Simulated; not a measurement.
# CaMg2As2, PBE: a self-consistent calculation at fixed positions

Program: an electronic-structure code (development build), plane waves with its own PAW datasets. The cell matches entry 7221199 of the Crystallography Open Database, at 1.015 times its volume per atom.

## Input

Lengths are in Å, energies in eV and positions fractional. Keys for the starting density, mixing and convergence are left out.

```yaml
crystal:
  lattice:
    - [2.180617, 3.77694, 0.0]
    - [-2.180617, 3.77694, 0.0]
    - [0.0, 0.0, 7.164885]
  atoms:
    - { symbol: Ca, position: [0.0, 0.0, 0.0] }
    - { symbol: Mg, position: [0.3333, 0.3334, 0.6342] }
    - { symbol: Mg, position: [0.6667, 0.6666, 0.3658] }
    - { symbol: As, position: [0.3333, 0.3334, 0.2507] }
    - { symbol: As, position: [0.6667, 0.6666, 0.7493] }
kpoints:
  mp_grid: { grid: [5, 5, 3], shift: [0.0, 0.0, 0.0] }
magnetization:
  spin_polarized: false
scf:
  occupations: { method: fermi_dirac }
  lower_state_search: "off"
hamiltonian:
  pseudopotentials: { kind: paw }
  xc: pbe
basis:
  ecutwfc: 420
```

## Result

- Free energy: -15381.4655 eV per cell, -3076.2931 eV per atom (its zero depends on the PAW datasets)
- Energy extrapolated to zero smearing: -15381.4654 eV per cell
- Valence electrons: 60
- k-points at the start of the run: 24
- Spin: not polarised

Electrons near each atom are the smooth valence density's integral over a sphere (radii in Å: Ca 1.40, Mg 1.40, As 1.40). The spheres may overlap, only waves up to 11 Å⁻¹ are summed, and the values aren't ionic charges.

| Atom | Electrons |
|---|---|
| Ca 1 | 8.39 |
| Mg 2 | 9.00 |
| Mg 3 | 9.00 |
| As 4 | 14.20 |
| As 5 | 14.20 |

Long-wave Fourier components of the smooth valence density, as its integral over the cell times exp(-iG·r), in electrons:

| h k l | d, Å | Re | Im |
|---|---|---|---|
| 0 0 1 | 7.165 | -3.61 | 0.00 |
| 1 1 0 | 3.777 | -12.8 | 0.00 |
| 1 0 0 | 3.777 | -12.8 | 0.00 |
| 0 1 0 | 3.777 | -12.8 | 0.00 |
| 0 0 2 | 3.582 | -18.0 | 0.00 |
| 1 1 1 | 3.341 | 20.3 | 0.00 |
| 1 1 -1 | 3.341 | 1.82 | 0.00 |
| 1 0 1 | 3.341 | 1.82 | 0.00 |
| 1 0 -1 | 3.341 | 20.3 | 0.00 |
| 0 1 1 | 3.341 | 1.83 | 0.00 |
| 0 1 -1 | 3.341 | 20.3 | 0.00 |
| 1 0 2 | 2.599 | 3.49 | 0.00 |
| 1 0 -2 | 2.599 | 26.0 | 0.00 |
| 1 1 2 | 2.599 | 26.0 | 0.00 |

This state isn't known to be the ground state.
